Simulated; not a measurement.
# As8Ir6, PBE: a self-consistent calculation at fixed positions

Program: an electronic-structure code (development build), plane waves with its own PAW datasets. The cell is a known structure type with other elements put in, then strained and with its atoms displaced. It was generated, and needn't be a real material.

## Input

Lengths are in Å, energies in eV and positions fractional. Keys for the starting density, mixing and convergence are left out.

```yaml
crystal:
  lattice:
    - [-6.770294, -0.009297, 2.657382]
    - [0.004759, -0.075042, 5.326594]
    - [-0.031645, 8.005605, 2.550859]
  atoms:
    - { symbol: As, position: [0.831122, 0.825032, 0.999057] }
    - { symbol: As, position: [0.154117, 0.662554, 0.012974] }
    - { symbol: As, position: [0.682028, 0.934529, 0.492677] }
    - { symbol: As, position: [0.316224, 0.097949, 0.506561] }
    - { symbol: As, position: [0.324469, 0.385873, 0.852277] }
    - { symbol: As, position: [0.671852, 0.559876, 0.137257] }
    - { symbol: As, position: [0.177475, 0.997633, 0.329253] }
    - { symbol: As, position: [0.835561, 0.491675, 0.653067] }
    - { symbol: Ir, position: [0.002085, 0.264496, 0.984572] }
    - { symbol: Ir, position: [0.498264, 0.503363, 0.501243] }
    - { symbol: Ir, position: [0.503564, 0.141641, 0.17022] }
    - { symbol: Ir, position: [0.492413, 0.816369, 0.817077] }
    - { symbol: Ir, position: [0.006324, 0.88794, 0.667996] }
    - { symbol: Ir, position: [0.004602, 0.5552, 0.316349] }
kpoints:
  mp_grid: { grid: [3, 4, 3], shift: [0.5, 0.0, 0.0] }
magnetization:
  spin_polarized: false
scf:
  occupations: { method: fermi_dirac }
  lower_state_search: "off"
hamiltonian:
  pseudopotentials: { kind: paw }
  xc: pbe
basis:
  ecutwfc: 420
```

## Result

- Free energy: -110444.8836 eV per cell, -7888.9203 eV per atom (its zero depends on the PAW datasets)
- Energy extrapolated to zero smearing: -110444.6577 eV per cell
- Valence electrons: 222
- k-points at the start of the run: 19
- Spin: not polarised

Electrons near each atom are the smooth valence density's integral over a sphere (radii in Å: As 1.40, Ir 1.40). The spheres may overlap, only waves up to 11 Å⁻¹ are summed, and the values aren't ionic charges.

| Atom | Electrons |
|---|---|
| As 1 | 14.46 |
| As 2 | 14.41 |
| As 3 | 14.10 |
| As 4 | 14.23 |
| As 5 | 14.04 |
| As 6 | 14.10 |
| As 7 | 14.08 |
| As 8 | 13.95 |
| Ir 9 | 15.68 |
| Ir 10 | 15.55 |
| Ir 11 | 15.60 |
| Ir 12 | 15.58 |
| Ir 13 | 15.58 |
| Ir 14 | 15.66 |

Long-wave Fourier components of the smooth valence density, as its integral over the cell times exp(-iG·r), in electrons:

| h k l | d, Å | Re | Im |
|---|---|---|---|
| 0 0 1 | 8.040 | 2.58 | 0.14 |
| 1 0 0 | 6.772 | 3.61 | -1.86 |
| 1 0 1 | 5.201 | 12.7 | 0.71 |
| 1 0 -1 | 5.159 | 13.3 | 0.72 |
| 0 1 0 | 4.778 | -3.45 | 17.4 |
| 1 1 0 | 4.765 | -26.6 | -0.97 |
| 1 1 1 | 4.703 | -2.14 | 20.9 |
| 0 1 1 | 4.700 | -26.1 | 0.90 |
| 0 0 2 | 4.020 | 25.8 | -3.60 |
| 0 1 -1 | 3.694 | -5.79 | 4.57 |
| 1 1 -1 | 3.680 | -2.90 | 2.42 |
| 1 1 2 | 3.597 | -0.84 | 3.67 |
| 0 1 2 | 3.588 | 4.37 | 3.67 |
| 1 0 2 | 3.470 | 33.1 | 4.63 |

This state isn't known to be the ground state.
